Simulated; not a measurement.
# B2N2, a composed functional: a self-consistent calculation at fixed positions

Program: an electronic-structure code (development build), plane waves with its own PAW datasets. The cell matches entry 9008997 of the Crystallography Open Database, at 0.964 times its volume per atom.

## Input

Lengths are in Å, energies in eV and positions fractional. Keys for the starting density, mixing and convergence are left out.

```yaml
crystal:
  lattice:
    - [2.47389778, 0.0, 0.0]
    - [-1.23695383, 2.14245936, 0.0]
    - [0.0, 0.0, 6.58114766]
  atoms:
    - { symbol: B, position: [0.33333, 0.66667, 0.25] }
    - { symbol: B, position: [0.66666, 0.33333, 0.75] }
    - { symbol: "N", position: [0.33333, 0.66667, 0.75] }
    - { symbol: "N", position: [0.66666, 0.33333, 0.25] }
kpoints:
  mp_grid: { grid: [8, 8, 3], shift: [0.0, 0.0, 0.5] }
magnetization:
  spin_polarized: false
scf:
  occupations: { method: fermi_dirac }
  lower_state_search: "off"
hamiltonian:
  pseudopotentials: { kind: paw }
  xc:
    exchange: { pbe: { weight: 1.0, kappa: 1.298, mu: 0.2787 } }
    correlation: pbe
basis:
  ecutwfc: 420
```

## Result

- Free energy: -1101.8801 eV per cell, -275.4700 eV per atom (its zero depends on the PAW datasets)
- Energy extrapolated to zero smearing: -1101.8801 eV per cell
- Valence electrons: 16
- k-points at the start of the run: 20
- Spin: not polarised

Electrons near each atom are the smooth valence density's integral over a sphere (radii in Å: B 1.15, N 1.02). The spheres may overlap, only waves up to 11 Å⁻¹ are summed, and the values aren't ionic charges.

| Atom | Electrons |
|---|---|
| B 1 | 4.67 |
| B 2 | 4.67 |
| N 3 | 5.61 |
| N 4 | 5.61 |

Long-wave Fourier components of the smooth valence density, as its integral over the cell times exp(-iG·r), in electrons:

| h k l | d, Å | Re | Im |
|---|---|---|---|
| 0 0 2 | 3.291 | -10.4 | 0.00 |
| 0 1 0 | 2.143 | -3.11 | 0.00 |
| 1 0 0 | 2.143 | -3.11 | 0.00 |
| 1 -1 0 | 2.143 | -3.11 | 0.00 |
| 0 1 1 | 2.037 | -2.99 | 0.00 |
| 0 1 -1 | 2.037 | 2.99 | 0.00 |
| 1 0 1 | 2.037 | 2.99 | 0.00 |
| 1 0 -1 | 2.037 | -2.99 | 0.00 |
| 1 -1 1 | 2.037 | -2.99 | 0.00 |
| 1 -1 -1 | 2.037 | 2.99 | 0.00 |
| 0 1 2 | 1.795 | 2.19 | 0.00 |
| 0 1 -2 | 1.795 | 2.19 | 0.00 |
| 1 0 2 | 1.795 | 2.19 | 0.00 |
| 1 0 -2 | 1.795 | 2.19 | 0.00 |

This state isn't known to be the ground state.
